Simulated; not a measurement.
# Cu2F4N, PBE: a self-consistent calculation at fixed positions

Program: an electronic-structure code (development build), plane waves with its own PAW datasets. The cell is a crystal's, with a point defect. It was generated, and needn't be a real material.

## Input

Lengths are in Å, energies in eV and positions fractional. Keys for the starting density, mixing and convergence are left out.

```yaml
crystal:
  lattice:
    - [4.812074, 0.048354, 0.05577]
    - [0.047828, 4.792076, 0.030342]
    - [-0.364211, 0.017976, 3.378273]
  atoms:
    - { symbol: Cu, position: [0.986923, 0.017009, 0.033012] }
    - { symbol: Cu, position: [0.501354, 0.524351, 0.596706] }
    - { symbol: F, position: [0.266803, 0.339465, 0.01922] }
    - { symbol: F, position: [0.196502, 0.809582, 0.480427] }
    - { symbol: F, position: [0.716079, 0.721197, 0.956911] }
    - { symbol: F, position: [0.80236, 0.176366, 0.541485] }
    - { symbol: "N", position: [0.990924, 0.52181, 0.331131] }
kpoints:
  mp_grid: { grid: [4, 4, 5], shift: [0.0, 0.0, 0.0] }
magnetization:
  spin_polarized: false
scf:
  occupations: { method: fermi_dirac, width: 0.0444 }
  lower_state_search: "off"
hamiltonian:
  pseudopotentials: { kind: paw }
  xc: pbe
basis:
  ecutwfc: 420
```

## Result

- Free energy: -16857.0374 eV per cell, -2408.1482 eV per atom (its zero depends on the PAW datasets)
- Energy extrapolated to zero smearing: -16857.0044 eV per cell
- Valence electrons: 71
- k-points at the start of the run: 42
- Spin: not polarised

Electrons near each atom are the smooth valence density's integral over a sphere (radii in Å: Cu 1.40, F 0.96, N 1.02). The spheres may overlap, only waves up to 11 Å⁻¹ are summed, and the values aren't ionic charges.

| Atom | Electrons |
|---|---|
| Cu 1 | 18.71 |
| Cu 2 | 18.67 |
| F 3 | 6.65 |
| F 4 | 6.67 |
| F 5 | 6.72 |
| F 6 | 6.68 |
| N 7 | 4.21 |

Long-wave Fourier components of the smooth valence density, as its integral over the cell times exp(-iG·r), in electrons:

| h k l | d, Å | Re | Im |
|---|---|---|---|
| 0 1 0 | 4.791 | -3.36 | 2.34 |
| 1 0 0 | 4.790 | 6.18 | 1.73 |
| 1 1 0 | 3.424 | 28.3 | -0.66 |
| 0 0 1 | 3.382 | 0.77 | 4.25 |
| 1 -1 0 | 3.352 | 29.0 | 7.47 |
| 1 0 -1 | 2.897 | 22.7 | 14.4 |
| 0 1 1 | 2.779 | 17.3 | -11.0 |
| 0 1 -1 | 2.747 | 19.8 | 4.75 |
| 1 0 1 | 2.646 | 15.0 | -12.2 |
| 1 1 -1 | 2.481 | -15.9 | -4.76 |
| 1 -1 -1 | 2.477 | 21.0 | -4.17 |
| 0 2 0 | 2.396 | 14.8 | -5.35 |
| 2 0 0 | 2.395 | 12.0 | 1.20 |
| 1 1 1 | 2.337 | -11.4 | 8.60 |

This state isn't known to be the ground state.
